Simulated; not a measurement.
# Ge12, r2SCAN: a self-consistent calculation at fixed positions

Program: an electronic-structure code (development build), plane waves with its own PAW datasets. The cell is a slab in vacuum. It was generated, and needn't be a real material.

## Input

Lengths are in Å, energies in eV and positions fractional. Keys for the starting density, mixing and convergence are left out.

```yaml
crystal:
  lattice:
    - [5.391932, 0.0, 0.0]
    - [0.763335, -2.686726, 0.0]
    - [0.0, 0.0, 28.35684224]
  atoms:
    - { symbol: Ge, position: [0.161018, 0.178164, 0.29975129] }
    - { symbol: Ge, position: [0.99875, 0.759036, 0.38178499] }
    - { symbol: Ge, position: [0.721372, 0.366083, 0.46095448] }
    - { symbol: Ge, position: [0.545972, 0.9751, 0.52851637] }
    - { symbol: Ge, position: [0.350134, 0.637376, 0.61222282] }
    - { symbol: Ge, position: [0.101769, 0.068028, 0.68149443] }
    - { symbol: Ge, position: [0.583558, 0.445096, 0.318175] }
    - { symbol: Ge, position: [0.362226, 0.052932, 0.39043239] }
    - { symbol: Ge, position: [0.224791, 0.661781, 0.473477] }
    - { symbol: Ge, position: [0.043769, 0.279702, 0.54029742] }
    - { symbol: Ge, position: [0.82652, 0.876143, 0.61939653] }
    - { symbol: Ge, position: [0.566589, 0.502369, 0.70024871] }
kpoints:
  mp_grid: { grid: [4, 7, 1], shift: [0.0, 0.5, 0.0] }
magnetization:
  spin_polarized: false
scf:
  occupations: { method: fermi_dirac }
  lower_state_search: "off"
hamiltonian:
  pseudopotentials: { kind: paw }
  xc: r2scan
efield:
  axis: 3
  dipole_correction: true
  amplitude: -0.091
basis:
  ecutwfc: 500
```

## Result

- Free energy: -51624.8826 eV per cell, -4302.0735 eV per atom (its zero depends on the PAW datasets)
- Energy extrapolated to zero smearing: -51624.8116 eV per cell
- Valence electrons: 168
- k-points at the start of the run: 15
- Spin: not polarised

Electrons near each atom are the smooth valence density's integral over a sphere (radii in Å: Ge 1.40). The spheres may overlap, only waves up to 11 Å⁻¹ are summed, and the values aren't ionic charges.

| Atom | Electrons |
|---|---|
| Ge 1 | 12.81 |
| Ge 2 | 13.12 |
| Ge 3 | 13.09 |
| Ge 4 | 13.20 |
| Ge 5 | 13.02 |
| Ge 6 | 13.05 |
| Ge 7 | 12.86 |
| Ge 8 | 13.25 |
| Ge 9 | 13.22 |
| Ge 10 | 13.11 |
| Ge 11 | 12.99 |
| Ge 12 | 12.76 |

Long-wave Fourier components of the smooth valence density, as its integral over the cell times exp(-iG·r), in electrons:

| h k l | d, Å | Re | Im |
|---|---|---|---|
| 0 0 1 | 28.357 | -116 | 0.54 |
| 0 0 2 | 14.178 | 16.7 | -0.64 |
| 0 0 3 | 9.452 | 34.2 | 0.21 |
| 0 0 4 | 7.089 | -11.4 | 0.46 |
| 0 0 5 | 5.671 | -25.5 | -0.78 |
| 1 0 0 | 5.187 | -2.83 | -14.5 |
| 1 0 1 | 5.102 | -7.39 | 7.51 |
| 1 0 -1 | 5.102 | 8.49 | 9.97 |
| 1 0 2 | 4.871 | 8.76 | 0.82 |
| 1 0 -2 | 4.871 | -4.40 | 3.20 |
| 0 0 6 | 4.726 | 23.2 | 0.32 |
| 1 0 3 | 4.547 | 0.53 | -3.90 |
| 1 0 -3 | 4.547 | 0.48 | -9.53 |
| 1 0 4 | 4.186 | -8.87 | 4.46 |

This state isn't known to be the ground state.
